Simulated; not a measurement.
# S4Bi4Br4, r2SCAN: a self-consistent calculation at fixed positions

Program: an electronic-structure code (development build), plane waves with its own PAW datasets. The cell is a known structure type with other elements put in, at an estimated volume. It was generated, and needn't be a real material.

## Input

Lengths are in Å, energies in eV and positions fractional. Keys for the starting density, mixing and convergence are left out.

```yaml
crystal:
  lattice:
    - [7.920801, 0.0, 0.0]
    - [0.0, 4.083135, 0.0]
    - [0.0, 0.0, 10.211158]
  atoms:
    - { symbol: S, position: [0.8214, 0.25, 0.9514] }
    - { symbol: S, position: [0.6786, 0.75, 0.4514] }
    - { symbol: S, position: [0.3214, 0.25, 0.5486] }
    - { symbol: S, position: [0.1786, 0.75, 0.0486] }
    - { symbol: Bi, position: [0.13966, 0.25, 0.8677] }
    - { symbol: Bi, position: [0.36034, 0.75, 0.3677] }
    - { symbol: Bi, position: [0.63966, 0.25, 0.6323] }
    - { symbol: Bi, position: [0.86034, 0.75, 0.1323] }
    - { symbol: Br, position: [0.5194, 0.25, 0.1927] }
    - { symbol: Br, position: [0.9806, 0.75, 0.6927] }
    - { symbol: Br, position: [0.0194, 0.25, 0.3073] }
    - { symbol: Br, position: [0.4806, 0.75, 0.8073] }
kpoints:
  mp_grid: { grid: [3, 5, 2], shift: [0.5, 0.0, 0.0] }
magnetization:
  spin_polarized: false
scf:
  occupations: { method: fermi_dirac }
  lower_state_search: "off"
hamiltonian:
  pseudopotentials: { kind: paw }
  xc: r2scan
basis:
  ecutwfc: 500
```

## Result

- Free energy: -64446.3504 eV per cell, -5370.5292 eV per atom (its zero depends on the PAW datasets)
- Energy extrapolated to zero smearing: -64446.3504 eV per cell
- Valence electrons: 112
- k-points at the start of the run: 12
- Spin: not polarised

Electrons near each atom are the smooth valence density's integral over a sphere (radii in Å: S 1.32, Bi 1.40, Br 1.40). The spheres may overlap, only waves up to 11 Å⁻¹ are summed, and the values aren't ionic charges.

| Atom | Electrons |
|---|---|
| S 1 | 5.25 |
| S 2 | 5.25 |
| S 3 | 5.25 |
| S 4 | 5.25 |
| Bi 5 | 12.58 |
| Bi 6 | 12.58 |
| Bi 7 | 12.58 |
| Bi 8 | 12.58 |
| Br 9 | 6.09 |
| Br 10 | 6.09 |
| Br 11 | 6.09 |
| Br 12 | 6.09 |

Long-wave Fourier components of the smooth valence density, as its integral over the cell times exp(-iG·r), in electrons:

| h k l | d, Å | Re | Im |
|---|---|---|---|
| 1 0 1 | 6.259 | 21.7 | 0.00 |
| 1 0 -1 | 6.259 | 21.7 | 0.00 |
| 0 0 2 | 5.106 | -4.86 | 0.00 |
| 1 0 2 | 4.291 | 24.9 | 0.00 |
| 1 0 -2 | 4.291 | -24.9 | 0.00 |
| 2 0 0 | 3.960 | -0.12 | 0.00 |
| 0 1 1 | 3.791 | 17.4 | 0.00 |
| 0 1 -1 | 3.791 | -17.4 | 0.00 |
| 2 0 1 | 3.692 | 20.5 | 0.00 |
| 2 0 -1 | 3.692 | -20.5 | 0.00 |
| 1 1 1 | 3.420 | -6.73 | 0.00 |
| 1 1 -1 | 3.420 | -6.73 | 0.00 |
| 1 -1 1 | 3.420 | 6.73 | 0.00 |
| 1 -1 -1 | 3.420 | 6.73 | 0.00 |

This state isn't known to be the ground state.
